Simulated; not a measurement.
# GeNa4Cu2Hg, PBE: a self-consistent calculation at fixed positions

Program: an electronic-structure code (development build), plane waves with its own PAW datasets. The cell is a known structure type with other elements put in, then strained and with its atoms displaced. It was generated, and needn't be a real material.

## Input

Lengths are in Å, energies in eV and positions fractional. Keys for the starting density, mixing and convergence are left out.

```yaml
crystal:
  lattice:
    - [0.02179, 5.543752, 0.027511]
    - [5.585916, 0.02179, 0.001732]
    - [2.802157, 2.755826, -5.434187]
  atoms:
    - { symbol: Ge, position: [0.494333, 0.498943, 0.005066] }
    - { symbol: Na, position: [0.394714, 0.388994, 0.722362] }
    - { symbol: Na, position: [0.609855, 0.123201, 0.273206] }
    - { symbol: Na, position: [0.875713, 0.875929, 0.724969] }
    - { symbol: Na, position: [0.125434, 0.604548, 0.276418] }
    - { symbol: Cu, position: [0.752397, 0.246344, 0.500435] }
    - { symbol: Cu, position: [0.247193, 0.748625, 0.494694] }
    - { symbol: Hg, position: [0.003561, 0.996864, 0.998961] }
kpoints:
  mp_grid: { grid: [4, 4, 4], shift: [0.5, 0.0, 0.5] }
magnetization:
  spin_polarized: false
scf:
  occupations: { method: fermi_dirac }
  lower_state_search: "off"
hamiltonian:
  pseudopotentials: { kind: paw }
  xc: pbe
basis:
  ecutwfc: 420
```

## Result

- Free energy: -37294.9639 eV per cell, -4661.8705 eV per atom (its zero depends on the PAW datasets)
- Energy extrapolated to zero smearing: -37294.9015 eV per cell
- Valence electrons: 108
- k-points at the start of the run: 32
- Spin: not polarised

Electrons near each atom are the smooth valence density's integral over a sphere (radii in Å: Ge 1.40, Na 1.40, Cu 1.40, Hg 1.40). The spheres may overlap, only waves up to 11 Å⁻¹ are summed, and the values aren't ionic charges.

| Atom | Electrons |
|---|---|
| Ge 1 | 12.75 |
| Na 2 | 8.73 |
| Na 3 | 8.74 |
| Na 4 | 8.75 |
| Na 5 | 8.80 |
| Cu 6 | 18.36 |
| Cu 7 | 18.35 |
| Hg 8 | 18.63 |

Long-wave Fourier components of the smooth valence density, as its integral over the cell times exp(-iG·r), in electrons:

| h k l | d, Å | Re | Im |
|---|---|---|---|
| 0 0 1 | 5.449 | -10.4 | -0.83 |
| 0 1 0 | 4.972 | 3.78 | 0.03 |
| 0 1 1 | 4.970 | 4.13 | 0.93 |
| 1 0 0 | 4.961 | 4.00 | -0.66 |
| 1 0 1 | 4.921 | 2.29 | -0.23 |
| 1 1 1 | 3.950 | -6.19 | -2.25 |
| 1 -1 0 | 3.919 | -6.23 | 0.25 |
| 1 1 0 | 3.209 | 53.2 | 27.8 |
| 1 -1 -1 | 3.192 | 52.4 | -27.5 |
| 1 1 2 | 3.187 | 53.3 | -25.1 |
| 1 -1 1 | 3.172 | 53.3 | 26.1 |
| 1 0 -1 | 3.052 | 4.27 | -0.83 |
| 0 1 -1 | 3.046 | 3.58 | -0.33 |
| 0 1 2 | 3.044 | 2.87 | 1.04 |

This state isn't known to be the ground state.
